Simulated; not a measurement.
# Lu, r2SCAN: a self-consistent calculation at fixed positions

Program: an electronic-structure code (development build), plane waves with its own PAW datasets. The cell is a known structure type with other elements put in, at an estimated volume. It was generated, and needn't be a real material.

## Input

Lengths are in Å, energies in eV and positions fractional. Keys for the starting density, mixing and convergence are left out.

```yaml
crystal:
  lattice:
    - [-1.970777, 1.970777, 1.62264]
    - [1.970777, -1.970777, 1.62264]
    - [1.970777, 1.970777, -1.62264]
  atoms:
    - { symbol: Lu, position: [0.0, 0.0, 0.0] }
kpoints:
  mp_grid: { grid: [7, 7, 6], shift: [0.5, 0.5, 0.0] }
magnetization:
  spin_polarized: false
scf:
  occupations: { method: fermi_dirac, width: 0.0808 }
  lower_state_search: "off"
hamiltonian:
  pseudopotentials: { kind: paw }
  xc: r2scan
basis:
  ecutwfc: 500
```

## Result

- Free energy: -14743.4564 eV per cell, -14743.4564 eV per atom (its zero depends on the PAW datasets)
- Energy extrapolated to zero smearing: -14743.4393 eV per cell
- Valence electrons: 25
- k-points at the start of the run: 88
- Spin: not polarised

Electrons near each atom are the smooth valence density's integral over a sphere (radii in Å: Lu 1.40). The spheres may overlap, only waves up to 11 Å⁻¹ are summed, and the values aren't ionic charges.

| Atom | Electrons |
|---|---|
| Lu 1 | 23.01 |

Long-wave Fourier components of the smooth valence density, as its integral over the cell times exp(-iG·r), in electrons:

| h k l | d, Å | Re | Im |
|---|---|---|---|
| 0 0 1 | 2.787 | 16.4 | 0.00 |
| 1 -1 0 | 2.787 | 16.4 | 0.00 |
| 0 1 0 | 2.505 | 15.2 | 0.00 |
| 0 1 -1 | 2.505 | 15.2 | 0.00 |
| 1 0 0 | 2.505 | 15.2 | 0.00 |
| 1 0 -1 | 2.505 | 15.2 | 0.00 |
| 1 -1 1 | 1.971 | 12.5 | 0.00 |
| 1 -1 -1 | 1.971 | 12.5 | 0.00 |
| 1 1 -1 | 1.623 | 9.74 | 0.00 |
| 0 1 1 | 1.549 | 9.04 | 0.00 |
| 0 1 -2 | 1.549 | 9.04 | 0.00 |
| 1 0 1 | 1.549 | 9.04 | 0.00 |
| 1 0 -2 | 1.549 | 9.04 | 0.00 |
| 1 -2 0 | 1.549 | 9.04 | 0.00 |

This state isn't known to be the ground state.
